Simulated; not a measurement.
# PtZn2Cl6, a composed functional: a self-consistent calculation at fixed positions

Program: an electronic-structure code (development build), plane waves with its own PAW datasets. The cell is a known structure type with other elements put in, at an estimated volume. It was generated, and needn't be a real material.

## Input

Lengths are in Å, energies in eV and positions fractional. Keys for the starting density, mixing and convergence are left out.

```yaml
crystal:
  lattice:
    - [0.0, 4.625905, 4.625905]
    - [4.625905, 0.0, 4.625905]
    - [4.625905, 4.625905, 0.0]
  atoms:
    - { symbol: Pt, position: [0.0, 0.0, 0.0] }
    - { symbol: Zn, position: [0.25, 0.25, 0.25] }
    - { symbol: Zn, position: [0.75, 0.75, 0.75] }
    - { symbol: Cl, position: [0.765, 0.235, 0.235] }
    - { symbol: Cl, position: [0.235, 0.765, 0.235] }
    - { symbol: Cl, position: [0.235, 0.765, 0.765] }
    - { symbol: Cl, position: [0.765, 0.235, 0.765] }
    - { symbol: Cl, position: [0.235, 0.235, 0.765] }
    - { symbol: Cl, position: [0.765, 0.765, 0.235] }
kpoints:
  mp_grid: { grid: [4, 4, 4], shift: [0.0, 0.0, 0.0] }
magnetization:
  spin_polarized: false
scf:
  occupations: { method: methfessel_paxton, width: 0.2857 }
  lower_state_search: "off"
hamiltonian:
  pseudopotentials: { kind: paw }
  xc: { exchange: r2scan, correlation: pbe }
basis:
  ecutwfc: 500
```

## Result

- Free energy: -25688.9387 eV per cell, -2854.3265 eV per atom (its zero depends on the PAW datasets)
- Energy extrapolated to zero smearing: -25688.9268 eV per cell
- Valence electrons: 84
- k-points at the start of the run: 8
- Spin: not polarised

Electrons near each atom are the smooth valence density's integral over a sphere (radii in Å: Pt 1.40, Zn 1.40, Cl 1.28). The spheres may overlap, only waves up to 11 Å⁻¹ are summed, and the values aren't ionic charges.

| Atom | Electrons |
|---|---|
| Pt 1 | 17.91 |
| Zn 2 | 10.58 |
| Zn 3 | 10.58 |
| Cl 4 | 6.38 |
| Cl 5 | 6.38 |
| Cl 6 | 6.38 |
| Cl 7 | 6.38 |
| Cl 8 | 6.38 |
| Cl 9 | 6.38 |

Long-wave Fourier components of the smooth valence density, as its integral over the cell times exp(-iG·r), in electrons:

| h k l | d, Å | Re | Im |
|---|---|---|---|
| 0 0 1 | 5.341 | 18.1 | 0.00 |
| 0 1 0 | 5.341 | 18.1 | 0.00 |
| 1 0 0 | 5.341 | 18.1 | 0.00 |
| 1 1 1 | 5.341 | 18.1 | 0.00 |
| 0 1 1 | 4.626 | 4.74 | 0.00 |
| 1 0 1 | 4.626 | 4.74 | 0.00 |
| 1 1 0 | 4.626 | 4.74 | 0.00 |
| 0 1 -1 | 3.271 | 21.3 | 0.00 |
| 1 0 -1 | 3.271 | 21.3 | 0.00 |
| 1 1 2 | 3.271 | 21.3 | 0.00 |
| 1 2 1 | 3.271 | 21.3 | 0.00 |
| 1 -1 0 | 3.271 | 21.3 | 0.00 |
| 2 1 1 | 3.271 | 21.3 | 0.00 |
| 0 1 2 | 2.789 | 9.45 | 0.00 |

This state isn't known to be the ground state.
